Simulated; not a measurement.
# Zr2Ru6Si6, r2SCAN: a self-consistent calculation at fixed positions

Program: an electronic-structure code (development build), plane waves with its own PAW datasets. The cell is a known structure type with other elements put in, at an estimated volume. It was generated, and needn't be a real material.

## Input

Lengths are in Å, energies in eV and positions fractional. Keys for the starting density, mixing and convergence are left out.

```yaml
crystal:
  lattice:
    - [3.745366, 0.0, 0.0]
    - [1.872683, -7.638181, 0.0]
    - [0.0, 0.0, -6.914688]
  atoms:
    - { symbol: Zr, position: [0.01166, 0.97668, 0.75] }
    - { symbol: Zr, position: [0.98834, 0.02332, 0.25] }
    - { symbol: Ru, position: [0.17553, 0.64894, 0.44708] }
    - { symbol: Ru, position: [0.82447, 0.35106, 0.94708] }
    - { symbol: Ru, position: [0.82447, 0.35106, 0.55292] }
    - { symbol: Ru, position: [0.17553, 0.64894, 0.05292] }
    - { symbol: Ru, position: [0.66047, 0.67906, 0.75] }
    - { symbol: Ru, position: [0.33953, 0.32094, 0.25] }
    - { symbol: Si, position: [0.42602, 0.14796, 0.96752] }
    - { symbol: Si, position: [0.57398, 0.85204, 0.46752] }
    - { symbol: Si, position: [0.57398, 0.85204, 0.03248] }
    - { symbol: Si, position: [0.42602, 0.14796, 0.53248] }
    - { symbol: Si, position: [0.26196, 0.47608, 0.75] }
    - { symbol: Si, position: [0.73804, 0.52392, 0.25] }
kpoints:
  mp_grid: { grid: [5, 3, 3], shift: [0.0, 0.5, 0.0] }
magnetization:
  spin_polarized: false
scf:
  occupations: { method: fermi_dirac }
  lower_state_search: "off"
hamiltonian:
  pseudopotentials: { kind: paw }
  xc: r2scan
basis:
  ecutwfc: 500
```

## Result

- Free energy: -47577.9375 eV per cell, -3398.4241 eV per atom (its zero depends on the PAW datasets)
- Energy extrapolated to zero smearing: -47577.8098 eV per cell
- Valence electrons: 144
- k-points at the start of the run: 16
- Spin: not polarised

Electrons near each atom are the smooth valence density's integral over a sphere (radii in Å: Zr 1.40, Ru 1.40, Si 1.40). The spheres may overlap, only waves up to 11 Å⁻¹ are summed, and the values aren't ionic charges.

| Atom | Electrons |
|---|---|
| Zr 1 | 10.14 |
| Zr 2 | 10.14 |
| Ru 3 | 15.47 |
| Ru 4 | 15.47 |
| Ru 5 | 15.47 |
| Ru 6 | 15.47 |
| Ru 7 | 15.58 |
| Ru 8 | 15.58 |
| Si 9 | 4.03 |
| Si 10 | 4.03 |
| Si 11 | 4.03 |
| Si 12 | 4.03 |
| Si 13 | 4.10 |
| Si 14 | 4.10 |

Long-wave Fourier components of the smooth valence density, as its integral over the cell times exp(-iG·r), in electrons:

| h k l | d, Å | Re | Im |
|---|---|---|---|
| 0 1 0 | 7.638 | -25.3 | 0.00 |
| 0 1 1 | 5.126 | -10.3 | 0.00 |
| 0 1 -1 | 5.126 | 10.3 | 0.00 |
| 0 2 0 | 3.819 | -12.8 | 0.00 |
| 1 0 0 | 3.638 | 16.3 | 0.00 |
| 1 1 0 | 3.638 | 16.3 | 0.00 |
| 0 0 2 | 3.457 | 1.28 | 0.00 |
| 0 2 1 | 3.343 | -0.29 | 0.00 |
| 0 2 -1 | 3.343 | 0.29 | 0.00 |
| 1 0 1 | 3.219 | -25.4 | 0.00 |
| 1 0 -1 | 3.219 | 25.4 | 0.00 |
| 1 1 1 | 3.219 | 25.4 | 0.00 |
| 1 1 -1 | 3.219 | -25.4 | 0.00 |
| 0 1 2 | 3.150 | -17.4 | 0.00 |

This state isn't known to be the ground state.
